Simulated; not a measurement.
# BaMoTe2O8, r2SCAN: a self-consistent calculation at fixed positions

Program: an electronic-structure code (development build), plane waves with its own PAW datasets. The cell is a known structure type with other elements put in, at an estimated volume. It was generated, and needn't be a real material.

## Input

Lengths are in Å, energies in eV and positions fractional. Keys for the starting density, mixing and convergence are left out.

```yaml
crystal:
  lattice:
    - [4.383344, 2.816369, 0.0]
    - [4.383344, -2.816369, 0.0]
    - [0.6951, 0.0, -8.315958]
  atoms:
    - { symbol: Ba, position: [0.0, 0.0, 0.0] }
    - { symbol: Mo, position: [0.0, 0.0, 0.5] }
    - { symbol: Te, position: [0.6294, 0.6294, 0.7101] }
    - { symbol: Te, position: [0.3706, 0.3706, 0.2899] }
    - { symbol: O, position: [0.2852, 0.7632, 0.6877] }
    - { symbol: O, position: [0.2368, 0.7148, 0.3123] }
    - { symbol: O, position: [0.7148, 0.2368, 0.3123] }
    - { symbol: O, position: [0.7632, 0.2852, 0.6877] }
    - { symbol: O, position: [0.7652, 0.7652, 0.5608] }
    - { symbol: O, position: [0.2348, 0.2348, 0.4392] }
    - { symbol: O, position: [0.6862, 0.6862, 0.8878] }
    - { symbol: O, position: [0.3138, 0.3138, 0.1122] }
kpoints:
  mp_grid: { grid: [4, 4, 2], shift: [0.5, 0.5, 0.0] }
magnetization:
  spin_polarized: false
scf:
  occupations: { method: cold, width: 0.2508 }
  lower_state_search: "off"
hamiltonian:
  pseudopotentials: { kind: paw }
  xc: r2scan
basis:
  ecutwfc: 500
```

## Result

- Free energy: -29455.7140 eV per cell, -2454.6428 eV per atom (its zero depends on the PAW datasets)
- Energy extrapolated to zero smearing: -29455.6770 eV per cell
- Valence electrons: 104
- k-points at the start of the run: 12
- Spin: not polarised

Electrons near each atom are the smooth valence density's integral over a sphere (radii in Å: Ba 1.40, Mo 1.40, Te 1.40, O 0.95). The spheres may overlap, only waves up to 11 Å⁻¹ are summed, and the values aren't ionic charges.

| Atom | Electrons |
|---|---|
| Ba 1 | 7.25 |
| Mo 2 | 12.66 |
| Te 3 | 17.88 |
| Te 4 | 17.88 |
| O 5 | 6.01 |
| O 6 | 6.01 |
| O 7 | 6.01 |
| O 8 | 6.01 |
| O 9 | 6.02 |
| O 10 | 6.02 |
| O 11 | 6.03 |
| O 12 | 6.03 |

Long-wave Fourier components of the smooth valence density, as its integral over the cell times exp(-iG·r), in electrons:

| h k l | d, Å | Re | Im |
|---|---|---|---|
| 0 0 1 | 8.316 | -22.5 | 0.00 |
| 0 1 0 | 4.734 | -4.70 | 0.00 |
| 1 0 0 | 4.734 | -4.70 | 0.00 |
| 1 1 0 | 4.368 | 16.9 | 0.00 |
| 0 1 1 | 4.196 | -30.8 | 0.00 |
| 1 0 1 | 4.196 | -30.8 | 0.00 |
| 0 0 2 | 4.158 | -10.3 | 0.00 |
| 0 1 -1 | 4.037 | 21.8 | 0.00 |
| 1 0 -1 | 4.037 | 21.8 | 0.00 |
| 1 1 1 | 4.007 | 23.5 | 0.00 |
| 1 1 -1 | 3.741 | -38.0 | 0.00 |
| 0 1 2 | 3.196 | 29.0 | 0.00 |
| 1 0 2 | 3.196 | 29.0 | 0.00 |
| 1 1 2 | 3.145 | -13.0 | 0.00 |

This state isn't known to be the ground state.
